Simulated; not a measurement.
# Bi3O4, a composed functional: a self-consistent calculation at fixed positions

Program: an electronic-structure code (development build), plane waves with its own PAW datasets. The system is an isolated atom, molecule or cluster in a periodic box.

## Input

Lengths are in Å, energies in eV and positions fractional. Keys for the starting density, mixing and convergence are left out.

```yaml
crystal:
  lattice:
    - [13.800386, 0.0, 0.0]
    - [0.0, 13.800386, 0.0]
    - [0.0, 0.0, 13.800386]
  atoms:
    - { symbol: Bi, position: [0.5, 0.5, 0.5] }
    - { symbol: O, position: [0.5, 0.634710355, 0.41496126] }
    - { symbol: O, position: [0.5, 0.365289645, 0.41496126] }
    - { symbol: O, position: [0.365289645, 0.5, 0.41496126] }
    - { symbol: O, position: [0.634710355, 0.5, 0.41496126] }
    - { symbol: Bi, position: [0.634710355, 0.634710355, 0.329922521] }
    - { symbol: Bi, position: [0.365289645, 0.634710355, 0.329922521] }
kpoints:
  mp_grid: { grid: [1, 1, 1], shift: [0.0, 0.0, 0.0] }
magnetization:
  spin_polarized: false
scf:
  occupations: { method: fermi_dirac }
  lower_state_search: "off"
hamiltonian:
  pseudopotentials: { kind: paw }
  xc: { exchange: r2scan, correlation: pbesol }
total_charge: -1
basis:
  ecutwfc: 500
```

## Result

- Free energy: -39549.3648 eV per cell, -5649.9093 eV per atom (its zero depends on the PAW datasets)
- Energy extrapolated to zero smearing: -39549.2466 eV per cell
- Valence electrons: 70
- k-points at the start of the run: 1
- Spin: not polarised

Electrons near each atom are the smooth valence density's integral over a sphere (radii in Å: Bi 1.40, O 0.95). The spheres may overlap, only waves up to 11 Å⁻¹ are summed, and the values aren't ionic charges.

| Atom | Electrons |
|---|---|
| Bi 1 | 12.79 |
| O 2 | 5.70 |
| O 3 | 5.43 |
| O 4 | 5.56 |
| O 5 | 5.56 |
| Bi 6 | 12.74 |
| Bi 7 | 12.74 |

Long-wave Fourier components of the smooth valence density, as its integral over the cell times exp(-iG·r), in electrons:

| h k l | d, Å | Re | Im |
|---|---|---|---|
| 0 0 1 | 13.800 | -49.5 | -37.9 |
| 0 1 0 | 13.800 | -53.9 | 21.3 |
| 1 0 0 | 13.800 | -54.0 | 0.00 |
| 0 1 1 | 9.758 | 58.0 | 16.6 |
| 0 1 -1 | 9.758 | 21.9 | -36.2 |
| 1 0 1 | 9.758 | 39.9 | 26.5 |
| 1 0 -1 | 9.758 | 39.9 | -26.5 |
| 1 1 0 | 9.758 | 42.0 | -13.5 |
| 1 -1 0 | 9.758 | 42.0 | 13.5 |
| 1 1 1 | 7.968 | -43.9 | -12.3 |
| 1 1 -1 | 7.968 | -20.9 | 24.6 |
| 1 -1 1 | 7.968 | -20.9 | -24.6 |
| 1 -1 -1 | 7.968 | -43.9 | 12.3 |
| 0 0 2 | 6.900 | 10.5 | 42.5 |

This state isn't known to be the ground state.
